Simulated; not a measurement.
# TbO2, LDA +U with spin-orbit coupling: a self-consistent calculation at fixed positions

Program: an electronic-structure code (development build), plane waves with its own PAW datasets. The cell is a known structure type with other elements put in, at an estimated volume. It was generated, and needn't be a real material.

## Input

Lengths are in Å, energies in eV and positions fractional. Keys for the starting density, mixing and convergence are left out.

```yaml
crystal:
  lattice:
    - [0.0, 2.58082113, 2.58082113]
    - [2.58082113, 0.0, 2.58082113]
    - [2.58082113, 2.58082113, 0.0]
  atoms:
    - { symbol: Tb, position: [0.0, 0.0, 0.0] }
    - { symbol: O, position: [0.25, 0.25, 0.25] }
    - { symbol: O, position: [0.75, 0.75, 0.75] }
kpoints:
  mp_grid: { grid: [6, 6, 6], shift: [0.0, 0.0, 0.0] }
magnetization:
  noncollinear: true
  spin_orbit: true
scf:
  occupations: { method: fermi_dirac }
hamiltonian:
  pseudopotentials: { kind: paw_fr }
  xc: lda
  hubbard:
    projectors: all-electron-ortho-atomic
    sites: [{ species: Tb, l: f, u_eff: 2.05 }]
basis:
  ecutwfc: 420
```

## Result

- Free energy: -10853.5393 eV per cell, -3617.8464 eV per atom (its zero depends on the PAW datasets)
- Energy extrapolated to zero smearing: -10853.4899 eV per cell
- Valence electrons: 31
- k-points at the start of the run: 16
- Spin: spinor wavefunctions, with every site's spin moment under 0.01 μB

Electrons near each atom are the smooth valence density's integral over a sphere (radii in Å: Tb 1.40, O 0.95). The spheres may overlap, only waves up to 11 Å⁻¹ are summed, and the values aren't ionic charges.

| Atom | Electrons |
|---|---|
| Tb 1 | 17.20 |
| O 2 | 5.67 |
| O 3 | 5.67 |

Eigenvalues of the Hubbard occupation matrices (spin and orbital together):

- Tb 1 4f: 0.08 0.08 0.08 0.08 0.22 0.22 0.69 0.69 0.99 0.99 0.99 0.99 0.99 0.99

Long-wave Fourier components of the smooth valence density, as its integral over the cell times exp(-iG·r), in electrons:

| h k l | d, Å | Re | Im |
|---|---|---|---|
| 0 0 1 | 2.980 | 11.5 | 0.00 |
| 0 1 0 | 2.980 | 11.5 | 0.00 |
| 1 0 0 | 2.980 | 11.5 | 0.00 |
| 1 1 1 | 2.980 | 11.5 | 0.00 |
| 0 1 1 | 2.581 | 2.10 | 0.00 |
| 1 0 1 | 2.581 | 2.10 | 0.00 |
| 1 1 0 | 2.581 | 2.10 | 0.00 |
| 0 1 -1 | 1.825 | 11.8 | 0.00 |
| 1 0 -1 | 1.825 | 11.8 | 0.00 |
| 1 1 2 | 1.825 | 11.8 | 0.00 |
| 1 2 1 | 1.825 | 11.8 | 0.00 |
| 1 -1 0 | 1.825 | 11.8 | 0.00 |
| 2 1 1 | 1.825 | 11.8 | 0.00 |
| 0 1 2 | 1.556 | 4.92 | 0.00 |

A later search on this cell and these settings reached a state 1727 meV per atom lower, so the state above isn't the ground state. An open f shell has many self-consistent states, and a run often ends in a higher one.
